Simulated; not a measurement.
# Br6Co2Cs2, PBEsol: a self-consistent calculation at fixed positions

Program: an electronic-structure code (development build), plane waves with its own PAW datasets. The cell is a known structure type with other elements put in, then strained and with its atoms displaced. It was generated, and needn't be a real material.

## Input

Lengths are in Å, energies in eV and positions fractional. Keys for the starting density, mixing and convergence are left out.

```yaml
crystal:
  lattice:
    - [3.828722, 6.577771, -0.021793]
    - [-3.823262, 6.574619, -0.005269]
    - [-0.014168, -0.013396, 6.53003]
  atoms:
    - { symbol: Br, position: [0.150381, 0.70044, 0.263485] }
    - { symbol: Br, position: [0.280667, 0.861462, 0.733435] }
    - { symbol: Br, position: [0.13245, 0.177684, 0.297302] }
    - { symbol: Br, position: [0.846727, 0.340933, 0.771353] }
    - { symbol: Br, position: [0.653526, 0.163549, 0.24287] }
    - { symbol: Br, position: [0.795047, 0.856889, 0.759823] }
    - { symbol: Co, position: [0.939667, 0.052227, 0.954777] }
    - { symbol: Co, position: [0.98194, 0.994541, 0.506606] }
    - { symbol: Cs, position: [0.318245, 0.347863, 0.750053] }
    - { symbol: Cs, position: [0.65193, 0.695852, 0.244453] }
kpoints:
  mp_grid: { grid: [3, 3, 3], shift: [0.5, 0.0, 0.0] }
magnetization:
  spin_polarized: false
scf:
  occupations: { method: fermi_dirac, width: 0.0707 }
  lower_state_search: "off"
hamiltonian:
  pseudopotentials: { kind: paw }
  xc: pbesol
total_charge: -1
basis:
  ecutwfc: 420
```

## Result

- Free energy: -37778.2120 eV per cell, -3777.8212 eV per atom (its zero depends on the PAW datasets)
- Energy extrapolated to zero smearing: -37778.0692 eV per cell
- Valence electrons: 95
- k-points at the start of the run: 14
- Spin: not polarised

Electrons near each atom are the smooth valence density's integral over a sphere (radii in Å: Br 1.40, Co 1.39, Cs 1.40). The spheres may overlap, only waves up to 11 Å⁻¹ are summed, and the values aren't ionic charges.

| Atom | Electrons |
|---|---|
| Br 1 | 6.09 |
| Br 2 | 6.11 |
| Br 3 | 6.07 |
| Br 4 | 6.14 |
| Br 5 | 6.06 |
| Br 6 | 6.08 |
| Co 7 | 16.31 |
| Co 8 | 16.26 |
| Cs 9 | 6.69 |
| Cs 10 | 6.69 |

Long-wave Fourier components of the smooth valence density, as its integral over the cell times exp(-iG·r), in electrons:

| h k l | d, Å | Re | Im |
|---|---|---|---|
| 1 0 0 | 6.616 | 31.5 | 7.36 |
| 0 1 0 | 6.612 | 32.6 | -4.28 |
| 1 1 0 | 6.576 | 30.2 | 2.88 |
| 0 0 1 | 6.530 | -1.81 | 5.17 |
| 1 0 -1 | 4.661 | -2.79 | 1.39 |
| 0 1 1 | 4.650 | 1.36 | -1.20 |
| 1 1 -1 | 4.643 | 0.69 | -4.46 |
| 0 1 -1 | 4.642 | -5.89 | -8.58 |
| 1 0 1 | 4.634 | -1.98 | 12.0 |
| 1 1 1 | 4.624 | -1.45 | 3.70 |
| 1 -1 0 | 3.826 | 24.9 | 11.5 |
| 2 1 0 | 3.805 | 27.4 | 3.48 |
| 1 2 0 | 3.803 | 27.5 | -0.51 |
| 2 0 0 | 3.308 | 9.04 | 7.80 |

This state isn't known to be the ground state.
